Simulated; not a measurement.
# Si2Cu2Pr2, a composed functional: a self-consistent calculation at fixed positions

Program: an electronic-structure code (development build), plane waves with its own PAW datasets. The cell is strained, with displaced atoms. It was generated, and needn't be a real material.

## Input

Lengths are in Å, energies in eV and positions fractional. Keys for the starting density, mixing and convergence are left out.

```yaml
crystal:
  lattice:
    - [4.306915, -0.017686, -0.00036]
    - [-2.168774, 3.699826, -0.012896]
    - [-0.000674, -0.02828, 8.006975]
  atoms:
    - { symbol: Si, position: [0.252066, 0.628198, 0.770529] }
    - { symbol: Si, position: [0.751172, 0.382395, 0.236389] }
    - { symbol: Cu, position: [0.359334, 0.675131, 0.238604] }
    - { symbol: Cu, position: [0.664305, 0.34216, 0.769079] }
    - { symbol: Pr, position: [0.024763, 0.990187, 0.006597] }
    - { symbol: Pr, position: [0.966916, 0.988971, 0.50608] }
kpoints:
  mp_grid: { grid: [5, 5, 3], shift: [0.0, 0.5, 0.0] }
magnetization:
  spin_polarized: false
scf:
  occupations: { method: fermi_dirac }
  lower_state_search: "off"
hamiltonian:
  pseudopotentials: { kind: paw }
  xc: { exchange: { rpw86: 0.22, pbe: 0.78 }, correlation: lda }
basis:
  ecutwfc: 420
```

## Result

- Free energy: -28663.0889 eV per cell, -4777.1815 eV per atom (its zero depends on the PAW datasets)
- Energy extrapolated to zero smearing: -28662.6323 eV per cell
- Valence electrons: 72
- k-points at the start of the run: 38
- Spin: not polarised

Electrons near each atom are the smooth valence density's integral over a sphere (radii in Å: Si 1.40, Cu 1.40, Pr 1.40). The spheres may overlap, only waves up to 11 Å⁻¹ are summed, and the values aren't ionic charges.

| Atom | Electrons |
|---|---|
| Si 1 | 3.55 |
| Si 2 | 3.50 |
| Cu 3 | 18.69 |
| Cu 4 | 18.72 |
| Pr 5 | 10.50 |
| Pr 6 | 10.38 |

Long-wave Fourier components of the smooth valence density, as the integral over the cell of the density times exp(-iG·r), in electrons:

| h k l | d, Å | Re | Im |
|---|---|---|---|
| 0 0 1 | 8.007 | 4.25 | -0.14 |
| 0 0 2 | 4.003 | -20.3 | 0.46 |
| 1 -1 0 | 3.733 | -1.67 | -0.38 |
| 1 0 0 | 3.707 | -3.88 | 1.73 |
| 0 1 0 | 3.691 | -4.15 | 1.93 |
| 1 -1 1 | 3.388 | 23.9 | -3.53 |
| 1 -1 -1 | 3.379 | -27.0 | -2.34 |
| 1 0 -1 | 3.369 | 20.3 | -3.55 |
| 0 1 -1 | 3.361 | -26.0 | 0.80 |
| 1 0 1 | 3.359 | -23.4 | 0.14 |
| 0 1 1 | 3.343 | 22.5 | -1.88 |
| 1 -1 2 | 2.735 | 26.7 | -2.29 |
| 1 -1 -2 | 2.726 | 17.6 | 0.70 |
| 1 0 -2 | 2.725 | 29.2 | 0.47 |

This state isn't known to be the ground state. Spin polarisation was switched off, and a magnetic state may lie much lower.
